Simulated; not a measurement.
# AgAl2S4, r2SCAN: a self-consistent calculation at fixed positions

Program: an electronic-structure code (development build), plane waves with its own PAW datasets. The cell is a crystal's, with a point defect. It was generated, and needn't be a real material.

## Input

Lengths are in Å, energies in eV and positions fractional. Keys for the starting density, mixing and convergence are left out.

```yaml
crystal:
  lattice:
    - [5.291613, 3.055661, -0.106248]
    - [-1.709281, 2.961108, -0.037215]
    - [3.432992, -0.075649, 6.936673]
  atoms:
    - { symbol: Ag, position: [0.889734, 0.773213, 0.548598] }
    - { symbol: Al, position: [0.00874, 0.99167, 0.003727] }
    - { symbol: Al, position: [0.510558, 0.500358, 0.99301] }
    - { symbol: S, position: [0.056237, 0.593646, 0.193899] }
    - { symbol: S, position: [0.568021, 0.073308, 0.17935] }
    - { symbol: S, position: [0.43519, 0.904749, 0.800917] }
    - { symbol: S, position: [0.930636, 0.437901, 0.817107] }
kpoints:
  mp_grid: { grid: [3, 5, 3], shift: [0.5, 0.0, 0.5] }
magnetization:
  spin_polarized: false
scf:
  occupations: { method: fermi_dirac, width: 0.1486 }
  lower_state_search: "off"
hamiltonian:
  pseudopotentials: { kind: paw }
  xc: r2scan
total_charge: 2
basis:
  ecutwfc: 500
```

## Result

- Free energy: -12323.0612 eV per cell, -1760.4373 eV per atom (its zero depends on the PAW datasets)
- Energy extrapolated to zero smearing: -12322.8220 eV per cell
- Valence electrons: 47
- k-points at the start of the run: 23
- Spin: not polarised

Electrons near each atom are the smooth valence density's integral over a sphere (radii in Å: Ag 1.40, Al 1.40, S 1.32). The spheres may overlap, only waves up to 11 Å⁻¹ are summed, and the values aren't ionic charges.

| Atom | Electrons |
|---|---|
| Ag 1 | 17.71 |
| Al 2 | 2.31 |
| Al 3 | 2.28 |
| S 4 | 5.26 |
| S 5 | 5.11 |
| S 6 | 5.15 |
| S 7 | 5.26 |

Long-wave Fourier components of the smooth valence density, as its integral over the cell times exp(-iG·r), in electrons:

| h k l | d, Å | Re | Im |
|---|---|---|---|
| 0 0 1 | 6.967 | -4.73 | 5.34 |
| 1 0 0 | 5.666 | 12.8 | 11.0 |
| 1 0 1 | 5.524 | -15.0 | -6.30 |
| 1 0 -1 | 3.760 | -7.80 | -11.1 |
| 1 0 2 | 3.637 | 14.0 | 1.90 |
| 0 0 2 | 3.483 | 3.89 | -8.14 |
| 0 1 -1 | 3.337 | 2.25 | -12.9 |
| 0 1 0 | 3.304 | 1.79 | 14.2 |
| 2 0 1 | 3.054 | -9.40 | -11.6 |
| 1 -1 1 | 2.983 | -10.3 | 10.5 |
| 1 1 0 | 2.982 | -11.9 | 10.7 |
| 2 0 0 | 2.833 | 9.14 | 12.0 |
| 0 1 -2 | 2.782 | -5.13 | 10.7 |
| 1 1 -1 | 2.778 | 0.99 | -7.71 |

This state isn't known to be the ground state.
